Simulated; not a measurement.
# SnSi2O6Se, r2SCAN: a self-consistent calculation at fixed positions

Program: an electronic-structure code (development build), plane waves with its own PAW datasets. The cell is a known structure type with other elements put in, at an estimated volume. It was generated, and needn't be a real material.

## Input

Lengths are in Å, energies in eV and positions fractional. Keys for the starting density, mixing and convergence are left out.

```yaml
crystal:
  lattice:
    - [2.567782, 4.447527, 0.0]
    - [-2.567782, 4.447527, 0.0]
    - [-2.567782, 1.482505, 5.429787]
  atoms:
    - { symbol: Sn, position: [0.5, 0.0, 0.5] }
    - { symbol: Si, position: [0.27, 0.46, 0.81] }
    - { symbol: Si, position: [0.73, 0.54, 0.19] }
    - { symbol: O, position: [0.524, 0.243, 0.735] }
    - { symbol: O, position: [0.233, 0.789, 0.735] }
    - { symbol: O, position: [0.978, 0.498, 0.735] }
    - { symbol: O, position: [0.476, 0.757, 0.265] }
    - { symbol: O, position: [0.767, 0.211, 0.265] }
    - { symbol: O, position: [0.022, 0.502, 0.265] }
    - { symbol: Se, position: [0.0, 0.0, 0.0] }
kpoints:
  mp_grid: { grid: [4, 5, 4], shift: [0.5, 0.0, 0.5] }
magnetization:
  spin_polarized: false
scf:
  occupations: { method: fermi_dirac }
  lower_state_search: "off"
hamiltonian:
  pseudopotentials: { kind: paw }
  xc: r2scan
basis:
  ecutwfc: 500
```

## Result

- Free energy: -16199.0963 eV per cell, -1619.9096 eV per atom (its zero depends on the PAW datasets)
- Energy extrapolated to zero smearing: -16199.0300 eV per cell
- Valence electrons: 74
- k-points at the start of the run: 40
- Spin: not polarised

Electrons near each atom are the smooth valence density's integral over a sphere (radii in Å: Sn 1.40, Si 1.40, O 0.95, Se 1.40). The spheres may overlap, only waves up to 11 Å⁻¹ are summed, and the values aren't ionic charges.

| Atom | Electrons |
|---|---|
| Sn 1 | 12.05 |
| Si 2 | 8.70 |
| Si 3 | 8.70 |
| O 4 | 5.93 |
| O 5 | 5.93 |
| O 6 | 5.93 |
| O 7 | 5.93 |
| O 8 | 5.93 |
| O 9 | 5.93 |
| Se 10 | 14.64 |

Long-wave Fourier components of the smooth valence density, as its integral over the cell times exp(-iG·r), in electrons:

| h k l | d, Å | Re | Im |
|---|---|---|---|
| 0 0 1 | 5.430 | 1.06 | 0.00 |
| 0 1 1 | 4.290 | 3.33 | 0.00 |
| 1 0 0 | 4.290 | 3.33 | 0.00 |
| 1 1 0 | 4.290 | 3.33 | 0.00 |
| 0 1 0 | 3.904 | 11.5 | 0.00 |
| 1 0 -1 | 3.904 | 11.5 | 0.00 |
| 1 1 1 | 3.904 | 11.5 | 0.00 |
| 0 1 2 | 3.003 | 27.0 | 0.00 |
| 1 0 1 | 3.003 | 27.0 | 0.00 |
| 1 1 -1 | 3.003 | 27.0 | 0.00 |
| 0 0 2 | 2.715 | -8.63 | 0.00 |
| 0 1 -1 | 2.628 | 2.35 | 0.00 |
| 1 0 -2 | 2.628 | 2.35 | 0.00 |
| 1 1 2 | 2.628 | 2.35 | 0.00 |

This state isn't known to be the ground state.
